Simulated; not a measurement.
# Te4Th2I4, a composed functional: a self-consistent calculation at fixed positions

Program: an electronic-structure code (development build), plane waves with its own PAW datasets. The cell is strained, with displaced atoms. It was generated, and needn't be a real material.

## Input

Lengths are in Å, energies in eV and positions fractional. Keys for the starting density, mixing and convergence are left out.

```yaml
crystal:
  lattice:
    - [7.517632, 0.006286, 0.041658]
    - [3.75292, -7.066576, 0.00667]
    - [2.7182, -0.011918, -7.082398]
  atoms:
    - { symbol: Te, position: [0.125656, 0.000525, 0.628327] }
    - { symbol: Te, position: [0.883387, 0.978212, 0.356876] }
    - { symbol: Th, position: [0.100323, 0.698406, 0.024221] }
    - { symbol: Th, position: [0.849957, 0.265728, 0.021644] }
    - { symbol: Te, position: [0.661847, 0.969289, 0.122931] }
    - { symbol: Te, position: [0.324652, 0.021894, 0.851328] }
    - { symbol: I, position: [0.458412, 0.570071, 0.24346] }
    - { symbol: I, position: [0.970291, 0.597781, 0.777741] }
    - { symbol: I, position: [0.548247, 0.455931, 0.736431] }
    - { symbol: I, position: [0.018555, 0.437359, 0.275633] }
kpoints:
  mp_grid: { grid: [3, 3, 3], shift: [0.5, 0.5, 0.5] }
magnetization:
  spin_polarized: false
scf:
  occupations: { method: cold, width: 0.0552 }
  lower_state_search: "off"
hamiltonian:
  pseudopotentials: { kind: paw }
  xc: { exchange: { slater: 0.36, b88: 0.64 }, correlation: pbe }
basis:
  ecutwfc: 420
```

## Result

- Free energy: -83666.4525 eV per cell, -8366.6453 eV per atom (its zero depends on the PAW datasets)
- Energy extrapolated to zero smearing: -83666.4525 eV per cell
- Valence electrons: 156
- k-points at the start of the run: 14
- Spin: not polarised

Electrons near each atom are the smooth valence density's integral over a sphere (radii in Å: Te 1.40, Th 1.40, I 1.40). The spheres may overlap, only waves up to 11 Å⁻¹ are summed, and the values aren't ionic charges.

| Atom | Electrons |
|---|---|
| Te 1 | 14.09 |
| Te 2 | 14.11 |
| Th 3 | 8.73 |
| Th 4 | 8.52 |
| Te 5 | 14.16 |
| Te 6 | 14.12 |
| I 7 | 15.15 |
| I 8 | 15.21 |
| I 9 | 15.10 |
| I 10 | 15.21 |

Long-wave Fourier components of the smooth valence density, as its integral over the cell times exp(-iG·r), in electrons:

| h k l | d, Å | Re | Im |
|---|---|---|---|
| 0 0 1 | 7.097 | 18.2 | -2.05 |
| 0 1 0 | 7.070 | -2.34 | 7.54 |
| 1 0 0 | 6.305 | 19.7 | 2.39 |
| 1 1 0 | 6.290 | 12.4 | 1.18 |
| 1 1 1 | 5.689 | 4.25 | 4.77 |
| 1 0 1 | 5.685 | 10.4 | 1.45 |
| 0 1 1 | 5.019 | -1.35 | 4.10 |
| 0 1 -1 | 4.999 | -3.85 | 0.25 |
| 1 0 -1 | 4.114 | -26.1 | 5.42 |
| 1 1 -1 | 4.104 | -30.8 | 3.73 |
| 1 -1 0 | 3.921 | 0.56 | -3.92 |
| 1 2 0 | 3.910 | -18.9 | -3.22 |
| 1 2 1 | 3.756 | 21.8 | -9.36 |
| 1 -1 1 | 3.753 | 29.1 | 3.33 |

This state isn't known to be the ground state.
